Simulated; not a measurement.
# TbBPd3, r2SCAN: a self-consistent calculation at fixed positions

Program: an electronic-structure code (development build), plane waves with its own PAW datasets. The cell is strained, with displaced atoms. It was generated, and needn't be a real material.

## Input

Lengths are in Å, energies in eV and positions fractional. Keys for the starting density, mixing and convergence are left out.

```yaml
crystal:
  lattice:
    - [4.116784, 0.003144, -0.008725]
    - [0.003144, 4.127516, -0.004187]
    - [-0.008725, -0.004187, 4.084262]
  atoms:
    - { symbol: Tb, position: [0.984896, 0.024923, 0.996771] }
    - { symbol: B, position: [0.525268, 0.497018, 0.495562] }
    - { symbol: Pd, position: [0.975518, 0.485727, 0.489654] }
    - { symbol: Pd, position: [0.50349, 0.988951, 0.50942] }
    - { symbol: Pd, position: [0.505325, 0.475498, 0.994931] }
kpoints:
  mp_grid: { grid: [5, 4, 5], shift: [0.5, 0.0, 0.0] }
magnetization:
  spin_polarized: false
scf:
  occupations: { method: cold, width: 0.0157 }
hamiltonian:
  pseudopotentials: { kind: paw }
  xc: r2scan
basis:
  ecutwfc: 500
```

## Result

- Free energy: -31066.7572 eV per cell, -6213.3514 eV per atom (its zero depends on the PAW datasets)
- Energy extrapolated to zero smearing: -31066.7572 eV per cell
- Valence electrons: 76
- k-points at the start of the run: 51
- Spin: not polarised

Electrons near each atom are the smooth valence density's integral over a sphere (radii in Å: Tb 1.40, B 1.15, Pd 1.40). The spheres may overlap, only waves up to 11 Å⁻¹ are summed, and the values aren't ionic charges.

| Atom | Electrons |
|---|---|
| Tb 1 | 17.00 |
| B 2 | 3.69 |
| Pd 3 | 17.86 |
| Pd 4 | 17.77 |
| Pd 5 | 17.81 |

Long-wave Fourier components of the smooth valence density, as its integral over the cell times exp(-iG·r), in electrons:

| h k l | d, Å | Re | Im |
|---|---|---|---|
| 0 1 0 | 4.128 | -1.95 | -4.73 |
| 1 0 0 | 4.117 | -2.17 | 4.64 |
| 0 0 1 | 4.084 | -1.92 | 0.60 |
| 1 1 0 | 2.917 | 1.46 | -2.85 |
| 1 -1 0 | 2.913 | 0.70 | 0.76 |
| 0 1 -1 | 2.906 | 1.21 | -4.61 |
| 1 0 -1 | 2.906 | 1.23 | 0.73 |
| 0 1 1 | 2.900 | 1.16 | -1.96 |
| 1 0 1 | 2.893 | 1.36 | -2.27 |
| 1 1 -1 | 2.379 | 36.2 | 2.89 |
| 1 -1 -1 | 2.373 | 35.9 | 0.02 |
| 1 -1 1 | 2.370 | 35.7 | 1.04 |
| 1 1 1 | 2.369 | 35.7 | 3.87 |
| 0 2 0 | 2.064 | 30.8 | 2.35 |

A later search on this cell and these settings reached a state 1.5 meV per atom lower, so the state above isn't the ground state.
